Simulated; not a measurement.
# CrSe2, r2SCANh: a self-consistent calculation at fixed positions

Program: an electronic-structure code (development build), plane waves with its own PAW datasets. The cell is a crystal's, with a point defect. It was generated, and needn't be a real material.

## Input

Lengths are in Å, energies in eV and positions fractional. Keys for the starting density, mixing and convergence are left out.

```yaml
crystal:
  lattice:
    - [1.743309, 3.179324, 0.038781]
    - [-2.015968, 3.336744, 0.075769]
    - [0.02351, -2.051551, 6.645825]
  atoms:
    - { symbol: Cr, position: [0.98828, 0.012381, 0.995248], spin: 3.0 }
    - { symbol: Se, position: [0.266611, 0.254359, 0.795092], spin: 0.0 }
    - { symbol: Se, position: [0.746634, 0.778247, 0.200561], spin: 0.0 }
kpoints:
  mp_grid: { grid: [4, 3, 2], shift: [0, 0, 0] }
magnetization:
  spin_polarized: true
scf:
  occupations: { method: methfessel_paxton, width: 0.0204 }
hamiltonian:
  pseudopotentials: { kind: paw }
  xc: r2scanh
basis:
  ecutwfc: 500
```

## Result

The hybrid ran on the mesh above. Its free energy and density were then corrected to a 6×5×3 mesh, by adding the change that an r2SCAN run showed between the two meshes.

- Free energy: -14339.0361 eV per cell, -4779.6787 eV per atom (its zero depends on the PAW datasets)
- Valence electrons: 46
- k-points at the start of the run: 14
- Spin: collinear
- Total spin moment of the cell: about 2.4 μB

Electrons near each atom are the smooth valence density's integral over a sphere (radii in Å: Cr 1.40, Se 1.40). The spheres may overlap, only waves up to 11 Å⁻¹ are summed, and the values aren't ionic charges. The spin moments are the program's own, from other spheres that don't overlap.

| Atom | Electrons | Spin moment, μB |
|---|---|---|
| Cr 1 | 13.25 | 2.90 |
| Se 2 | 14.99 | -0.22 |
| Se 3 | 14.97 | -0.22 |

Long-wave Fourier components of the smooth valence density, as the integral over the cell of the density times exp(-iG·r), in electrons:

| h k l | d, Å | Re | Im |
|---|---|---|---|
| 0 0 1 | 6.680 | 21.2 | 0.50 |
| 0 1 0 | 3.342 | 11.6 | -0.95 |
| 0 0 2 | 3.340 | -9.17 | 0.08 |
| 1 1 -1 | 3.189 | 2.87 | 0.76 |
| 0 1 -1 | 3.163 | -11.2 | 1.39 |
| 1 1 0 | 3.121 | -12.5 | 3.18 |
| 1 0 0 | 3.099 | 8.09 | 0.77 |
| 1 0 -1 | 2.991 | -11.8 | 1.59 |
| 0 1 1 | 2.841 | 29.4 | -2.24 |
| 1 1 -2 | 2.684 | 24.8 | -3.34 |
| 1 0 1 | 2.660 | 27.2 | 0.37 |
| 1 1 1 | 2.567 | 2.87 | 0.96 |
| 0 1 -2 | 2.538 | -3.73 | 0.43 |
| 1 0 -2 | 2.468 | -1.47 | 0.79 |

This state isn't known to be the ground state. The atoms' spin moments are those before the correction to the finer mesh.
